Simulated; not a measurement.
# SbCe, r2SCAN: a self-consistent calculation at fixed positions

Program: an electronic-structure code (development build), plane waves with its own PAW datasets. The cell is a known structure type with other elements put in, then strained and with its atoms displaced. It was generated, and needn't be a real material.

## Input

Lengths are in Å, energies in eV and positions fractional. Keys for the starting density, mixing and convergence are left out.

```yaml
crystal:
  lattice:
    - [0.001506, 2.931696, 2.875452]
    - [3.011311, -0.041676, 2.918634]
    - [3.062011, 3.025578, -0.092376]
  atoms:
    - { symbol: Sb, position: [0.46674, 0.508694, 0.508528] }
    - { symbol: Ce, position: [0.01158, 0.01577, 0.001542] }
kpoints:
  mp_grid: { grid: [5, 5, 5], shift: [0.0, 0.5, 0.0] }
magnetization:
  spin_polarized: false
scf:
  occupations: { method: fermi_dirac, width: 0.0221 }
  lower_state_search: standard
hamiltonian:
  pseudopotentials: { kind: paw }
  xc: r2scan
basis:
  ecutwfc: 500
```

## Result

- Free energy: -13090.6006 eV per cell, -6545.3003 eV per atom (its zero depends on the PAW datasets)
- Energy extrapolated to zero smearing: -13090.5964 eV per cell
- Valence electrons: 27
- k-points at the start of the run: 63
- Spin: not polarised

Electrons near each atom are the smooth valence density's integral over a sphere (radii in Å: Sb 1.40, Ce 1.40). The spheres may overlap, only waves up to 11 Å⁻¹ are summed, and the values aren't ionic charges.

| Atom | Electrons |
|---|---|
| Sb 1 | 13.50 |
| Ce 2 | 9.44 |

Long-wave Fourier components of the smooth valence density, as its integral over the cell times exp(-iG·r), in electrons:

| h k l | d, Å | Re | Im |
|---|---|---|---|
| 0 0 1 | 3.547 | -4.34 | 0.49 |
| 0 1 0 | 3.469 | -4.37 | -0.02 |
| 1 1 1 | 3.401 | -4.42 | -2.00 |
| 1 0 0 | 3.400 | -4.17 | -2.46 |
| 0 1 1 | 3.035 | 13.5 | -1.47 |
| 1 0 1 | 2.997 | 13.3 | 1.02 |
| 1 1 0 | 2.941 | 12.9 | 0.62 |
| 1 1 2 | 2.151 | 8.29 | -0.08 |
| 0 1 -1 | 2.148 | 8.28 | -0.18 |
| 1 0 -1 | 2.129 | 7.96 | 1.51 |
| 1 -1 0 | 2.115 | 7.88 | 1.68 |
| 1 2 1 | 2.095 | 7.87 | -0.21 |
| 2 1 1 | 2.053 | 7.31 | 1.41 |
| 0 1 2 | 1.847 | -4.18 | 0.73 |

This state isn't known to be the ground state.
